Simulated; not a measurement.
# Zr2Br, PBE: a self-consistent calculation at fixed positions

Program: an electronic-structure code (development build), plane waves with its own PAW datasets. The cell is a crystal's, with a point defect. It was generated, and needn't be a real material.

## Input

Lengths are in Å, energies in eV and positions fractional. Keys for the starting density, mixing and convergence are left out.

```yaml
crystal:
  lattice:
    - [3.466007, -0.041421, -0.032916]
    - [-1.768875, 3.029895, 0.096844]
    - [-1.832882, 1.271705, 9.439167]
  atoms:
    - { symbol: Zr, position: [0.27428, 0.852475, 0.64164] }
    - { symbol: Zr, position: [0.942972, 0.315849, 0.394716] }
    - { symbol: Br, position: [0.654718, 0.410067, 0.80726] }
kpoints:
  mp_grid: { grid: [6, 6, 2], shift: [0.5, 0.0, 0.5] }
magnetization:
  spin_polarized: false
scf:
  occupations: { method: fermi_dirac, width: 0.0484 }
  lower_state_search: "off"
hamiltonian:
  pseudopotentials: { kind: paw }
  xc: pbe
basis:
  ecutwfc: 420
```

## Result

- Free energy: -11151.0489 eV per cell, -3717.0163 eV per atom (its zero depends on the PAW datasets)
- Energy extrapolated to zero smearing: -11151.0339 eV per cell
- Valence electrons: 31
- k-points at the start of the run: 36
- Spin: not polarised

Electrons near each atom are the smooth valence density's integral over a sphere (radii in Å: Zr 1.40, Br 1.40). The spheres may overlap, only waves up to 11 Å⁻¹ are summed, and the values aren't ionic charges.

| Atom | Electrons |
|---|---|
| Zr 1 | 10.25 |
| Zr 2 | 9.89 |
| Br 3 | 6.38 |

Long-wave Fourier components of the smooth valence density, as its integral over the cell times exp(-iG·r), in electrons:

| h k l | d, Å | Re | Im |
|---|---|---|---|
| 0 0 1 | 9.385 | -13.4 | 7.76 |
| 0 0 2 | 4.692 | -3.06 | 2.98 |
| 0 0 3 | 3.128 | 5.22 | -4.35 |
| 1 -1 -1 | 3.029 | -0.86 | -1.05 |
| 0 1 0 | 2.972 | -1.10 | -2.12 |
| 0 1 1 | 2.971 | -6.63 | 2.65 |
| 1 0 0 | 2.959 | 2.91 | -1.46 |
| 1 -1 0 | 2.939 | -8.91 | -1.34 |
| 1 0 -1 | 2.902 | -7.65 | 7.99 |
| 1 -1 -2 | 2.829 | 4.52 | 2.32 |
| 1 0 1 | 2.749 | -0.56 | -2.31 |
| 0 1 -1 | 2.713 | 3.87 | -1.11 |
| 0 1 2 | 2.711 | 9.71 | -7.52 |
| 1 -1 1 | 2.624 | 11.5 | -3.39 |

This state isn't known to be the ground state.
